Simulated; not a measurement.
# Rh, PBE: a self-consistent calculation at fixed positions

Program: an electronic-structure code (development build), plane waves with its own PAW datasets. The cell is a known structure type with other elements put in, at an estimated volume. It was generated, and needn't be a real material.

## Input

Lengths are in Å, energies in eV and positions fractional. Keys for the starting density, mixing and convergence are left out.

```yaml
crystal:
  lattice:
    - [-1.581513, 1.581513, 1.302139]
    - [1.581513, -1.581513, 1.302139]
    - [1.581513, 1.581513, -1.302139]
  atoms:
    - { symbol: Rh, position: [0.0, 0.0, 0.0] }
kpoints:
  mp_grid: { grid: [9, 9, 8], shift: [0.0, 0.0, 0.5] }
magnetization:
  spin_polarized: false
scf:
  occupations: { method: fermi_dirac }
  lower_state_search: "off"
hamiltonian:
  pseudopotentials: { kind: paw }
  xc: pbe
basis:
  ecutwfc: 420
```

## Result

- Free energy: -6402.5614 eV per cell, -6402.5614 eV per atom (its zero depends on the PAW datasets)
- Energy extrapolated to zero smearing: -6402.5356 eV per cell
- Valence electrons: 17
- k-points at the start of the run: 180
- Spin: not polarised

Electrons near each atom are the smooth valence density's integral over a sphere (radii in Å: Rh 1.40). The spheres may overlap, only waves up to 11 Å⁻¹ are summed, and the values aren't ionic charges.

| Atom | Electrons |
|---|---|
| Rh 1 | 16.65 |

Long-wave Fourier components of the smooth valence density, as its integral over the cell times exp(-iG·r), in electrons:

| h k l | d, Å | Re | Im |
|---|---|---|---|
| 1 -1 0 | 2.237 | 7.78 | 0.00 |
| 0 0 1 | 2.237 | 7.77 | 0.00 |
| 0 1 0 | 2.010 | 6.71 | 0.00 |
| 0 1 -1 | 2.010 | 6.71 | 0.00 |
| 1 0 0 | 2.010 | 6.71 | 0.00 |
| 1 0 -1 | 2.010 | 6.71 | 0.00 |
| 1 -1 -1 | 1.581 | 4.29 | 0.00 |
| 1 -1 1 | 1.581 | 4.29 | 0.00 |
| 1 1 -1 | 1.302 | 2.59 | 0.00 |
| 0 1 1 | 1.243 | 2.14 | 0.00 |
| 0 1 -2 | 1.243 | 2.14 | 0.00 |
| 1 0 -2 | 1.243 | 2.14 | 0.00 |
| 1 -2 0 | 1.243 | 2.15 | 0.00 |
| 1 -2 1 | 1.243 | 2.15 | 0.00 |

This state isn't known to be the ground state.
